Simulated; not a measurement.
# Mn2Rh2, a composed functional: a self-consistent calculation at fixed positions

Program: an electronic-structure code (development build), plane waves with its own PAW datasets. The cell is strained, with displaced atoms. It was generated, and needn't be a real material.

## Input

Lengths are in Å, energies in eV and positions fractional. Keys for the starting density, mixing and convergence are left out.

```yaml
crystal:
  lattice:
    - [3.826897, -0.090105, 0.001589]
    - [-0.090105, 4.100529, 0.062443]
    - [0.00144, 0.056564, 3.56729]
  atoms:
    - { symbol: Mn, position: [0.590625, 0.461585, 0.039747], spin: 4.5 }
    - { symbol: Rh, position: [0.017513, 0.499351, 0.510603], spin: -1.0 }
    - { symbol: Rh, position: [0.473511, 0.980295, 0.539039], spin: 1.0 }
    - { symbol: Mn, position: [0.978148, 0.04227, 0.967722], spin: -4.5 }
kpoints:
  mp_grid: { grid: [5, 5, 5], shift: [0, 0, 0] }
magnetization:
  spin_polarized: true
scf:
  occupations: { method: fermi_dirac }
hamiltonian:
  pseudopotentials: { kind: paw }
  xc: { exchange: pbe, correlation: pbe, exx: { coeff: 0.202 } }
basis:
  ecutwfc: 420
```

## Result

- Free energy: -20604.8298 eV per cell, -5151.2074 eV per atom (its zero depends on the PAW datasets)
- Energy extrapolated to zero smearing: -20604.8106 eV per cell
- Valence electrons: 64
- k-points at the start of the run: 63
- Spin: collinear
- Total spin moment of the cell: about -0.1 μB

Electrons near each atom are the smooth valence density's integral over a sphere (radii in Å: Mn 1.40, Rh 1.40). The spheres may overlap, only waves up to 11 Å⁻¹ are summed, and the values aren't ionic charges. The spin moments are the program's own, from other spheres that don't overlap.

| Atom | Electrons | Spin moment, μB |
|---|---|---|
| Mn 1 | 14.60 | 3.81 |
| Rh 2 | 16.55 | -0.04 |
| Rh 3 | 16.47 | -0.07 |
| Mn 4 | 14.62 | -3.82 |

Long-wave Fourier components of the smooth valence density, as its integral over the cell times exp(-iG·r), in electrons:

| h k l | d, Å | Re | Im |
|---|---|---|---|
| 0 1 0 | 4.096 | -0.16 | -4.53 |
| 1 0 0 | 3.824 | 1.85 | 4.48 |
| 0 0 1 | 3.566 | -1.86 | 3.28 |
| 1 -1 0 | 2.861 | -4.42 | -2.62 |
| 1 1 0 | 2.734 | -0.42 | -6.22 |
| 0 1 1 | 2.732 | 0.05 | 0.07 |
| 0 1 -1 | 2.649 | 0.73 | -11.6 |
| 1 0 1 | 2.610 | 2.59 | 11.0 |
| 1 0 -1 | 2.606 | -0.32 | 6.50 |
| 1 -1 -1 | 2.254 | 30.7 | -0.92 |
| 1 -1 1 | 2.210 | 25.8 | -5.40 |
| 1 1 1 | 2.193 | 30.1 | -4.82 |
| 1 1 -1 | 2.147 | 29.3 | 0.24 |
| 0 2 0 | 2.048 | 27.1 | 1.43 |

This state isn't known to be the ground state.
